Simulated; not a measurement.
# Mn2C2O6, PBE: a self-consistent calculation at fixed positions

Program: an electronic-structure code (development build), plane waves with its own PAW datasets. The cell matches entry 1548822 of the Crystallography Open Database, at 1.016 times its volume per atom.

## Input

Lengths are in Å, energies in eV and positions fractional. Keys for the starting density, mixing and convergence are left out.

```yaml
crystal:
  lattice:
    - [4.797747, 0.0, 0.0]
    - [-2.398874, 4.154972, 0.0]
    - [0.0, -2.769978, 5.241034]
  atoms:
    - { symbol: Mn, position: [0.0, 0.0, 0.0] }
    - { symbol: Mn, position: [0.5, 0.0, 0.5] }
    - { symbol: C, position: [0.25, 0.5, 0.75] }
    - { symbol: C, position: [0.75, 0.5, 0.25] }
    - { symbol: O, position: [0.5195, 0.5, 0.75] }
    - { symbol: O, position: [0.25, 0.7695, 0.75] }
    - { symbol: O, position: [0.9805, 0.2305, 0.75] }
    - { symbol: O, position: [0.4805, 0.5, 0.25] }
    - { symbol: O, position: [0.75, 0.2305, 0.25] }
    - { symbol: O, position: [0.0195, 0.7695, 0.25] }
kpoints:
  mp_grid: { grid: [5, 5, 4], shift: [0.0, 0.0, 0.0] }
magnetization:
  spin_polarized: false
scf:
  occupations: { method: fermi_dirac }
  lower_state_search: "off"
hamiltonian:
  pseudopotentials: { kind: paw }
  xc: pbe
basis:
  ecutwfc: 420
```

## Result

- Free energy: -11698.4383 eV per cell, -1169.8438 eV per atom (its zero depends on the PAW datasets)
- Energy extrapolated to zero smearing: -11698.2061 eV per cell
- Valence electrons: 74
- k-points at the start of the run: 33
- Spin: not polarised

Electrons near each atom are the smooth valence density's integral over a sphere (radii in Å: Mn 1.40, C 1.06, O 0.95). The spheres may overlap, only waves up to 11 Å⁻¹ are summed, and the values aren't ionic charges.

| Atom | Electrons |
|---|---|
| Mn 1 | 14.13 |
| Mn 2 | 14.13 |
| C 3 | 5.87 |
| C 4 | 5.87 |
| O 5 | 5.92 |
| O 6 | 5.92 |
| O 7 | 5.92 |
| O 8 | 5.92 |
| O 9 | 5.92 |
| O 10 | 5.92 |

Long-wave Fourier components of the smooth valence density, as its integral over the cell times exp(-iG·r), in electrons:

| h k l | d, Å | Re | Im |
|---|---|---|---|
| 0 1 0 | 3.674 | 10.7 | 0.00 |
| 1 0 -1 | 3.674 | 10.7 | 0.00 |
| 1 -1 1 | 3.674 | 10.7 | 0.00 |
| 1 0 1 | 2.855 | 30.3 | 0.00 |
| 1 -1 -1 | 2.855 | 30.3 | 0.00 |
| 0 1 -2 | 2.855 | 30.3 | 0.00 |
| 0 0 2 | 2.620 | -8.55 | 0.00 |
| 1 1 -1 | 2.399 | 11.7 | 0.00 |
| 1 -2 1 | 2.399 | 11.7 | 0.00 |
| 2 -1 0 | 2.399 | 11.7 | 0.00 |
| 1 1 0 | 2.181 | 14.9 | 0.00 |
| 1 1 -2 | 2.181 | -14.9 | 0.00 |
| 1 -2 0 | 2.181 | -14.9 | 0.00 |
| 2 -1 1 | 2.181 | -14.9 | 0.00 |

This state isn't known to be the ground state.
